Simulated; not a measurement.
# Cu2Sc2F4, r2SCAN +U: a self-consistent calculation at fixed positions

Program: an electronic-structure code (development build), plane waves with its own PAW datasets. The cell is a known structure type with other elements put in, then strained and with its atoms displaced. It was generated, and needn't be a real material.

## Input

Lengths are in Å, energies in eV and positions fractional. Keys for the starting density, mixing and convergence are left out.

```yaml
crystal:
  lattice:
    - [3.251869, -0.019165, -0.070742]
    - [-1.642532, 2.972061, 0.095958]
    - [-0.249413, 0.246657, 12.27866]
  atoms:
    - { symbol: Cu, position: [0.32261, 0.662104, 0.24925] }
    - { symbol: Cu, position: [0.619412, 0.301793, 0.752448] }
    - { symbol: Sc, position: [0.952814, 0.978468, 0.990791] }
    - { symbol: Sc, position: [0.969273, 0.978432, 0.50961] }
    - { symbol: F, position: [0.331679, 0.663372, 0.099908] }
    - { symbol: F, position: [0.67545, 0.35324, 0.592688] }
    - { symbol: F, position: [0.373806, 0.669408, 0.414493] }
    - { symbol: F, position: [0.664711, 0.347589, 0.909371] }
kpoints:
  mp_grid: { grid: [6, 6, 2], shift: [0.5, 0.0, 0.0] }
magnetization:
  spin_polarized: true
scf:
  occupations: { method: fermi_dirac }
hamiltonian:
  pseudopotentials: { kind: paw }
  xc: r2scan
  hubbard:
    projectors: all-electron-ortho-atomic
    sites: [{ species: Cu, l: d, u_eff: 2.5 }]
basis:
  ecutwfc: 500
```

## Result

- Free energy: -20784.8794 eV per cell, -2598.1099 eV per atom (its zero depends on the PAW datasets)
- Energy extrapolated to zero smearing: -20784.8170 eV per cell
- Valence electrons: 88
- k-points at the start of the run: 36
- Spin: collinear
- Total spin moment of the cell: about 2.0 μB

Electrons near each atom are the smooth valence density's integral over a sphere (radii in Å: Cu 1.40, Sc 1.40, F 0.96). The spheres may overlap, only waves up to 11 Å⁻¹ are summed, and the values aren't ionic charges. The spin moments are the program's own, from other spheres that don't overlap.

| Atom | Electrons | Spin moment, μB |
|---|---|---|
| Cu 1 | 18.58 | 0.00 |
| Cu 2 | 18.49 | 0.01 |
| Sc 3 | 9.68 | 0.52 |
| Sc 4 | 9.76 | 0.48 |
| F 5 | 6.78 | 0.02 |
| F 6 | 6.80 | 0.03 |
| F 7 | 6.78 | 0.02 |
| F 8 | 6.81 | 0.04 |

Long-wave Fourier components of the smooth valence density, as its integral over the cell times exp(-iG·r), in electrons:

| h k l | d, Å | Re | Im |
|---|---|---|---|
| 0 0 1 | 12.263 | 0.08 | 1.18 |
| 0 0 2 | 6.131 | -6.62 | -0.19 |
| 0 0 3 | 4.088 | -2.35 | 2.92 |
| 0 0 4 | 3.066 | 27.6 | 0.85 |
| 0 1 0 | 2.961 | -11.6 | 1.00 |
| 0 1 1 | 2.905 | 35.5 | 2.62 |
| 1 -1 0 | 2.861 | -10.1 | 0.55 |
| 0 1 -1 | 2.852 | -35.2 | -3.75 |
| 1 0 0 | 2.837 | -16.4 | 0.72 |
| 1 -1 -1 | 2.822 | -36.2 | -2.50 |
| 1 0 -1 | 2.774 | 32.4 | 2.81 |
| 1 0 1 | 2.753 | -31.3 | -2.68 |
| 1 -1 1 | 2.752 | 33.9 | 2.00 |
| 0 1 2 | 2.709 | 19.5 | 3.48 |

This state isn't known to be the ground state.
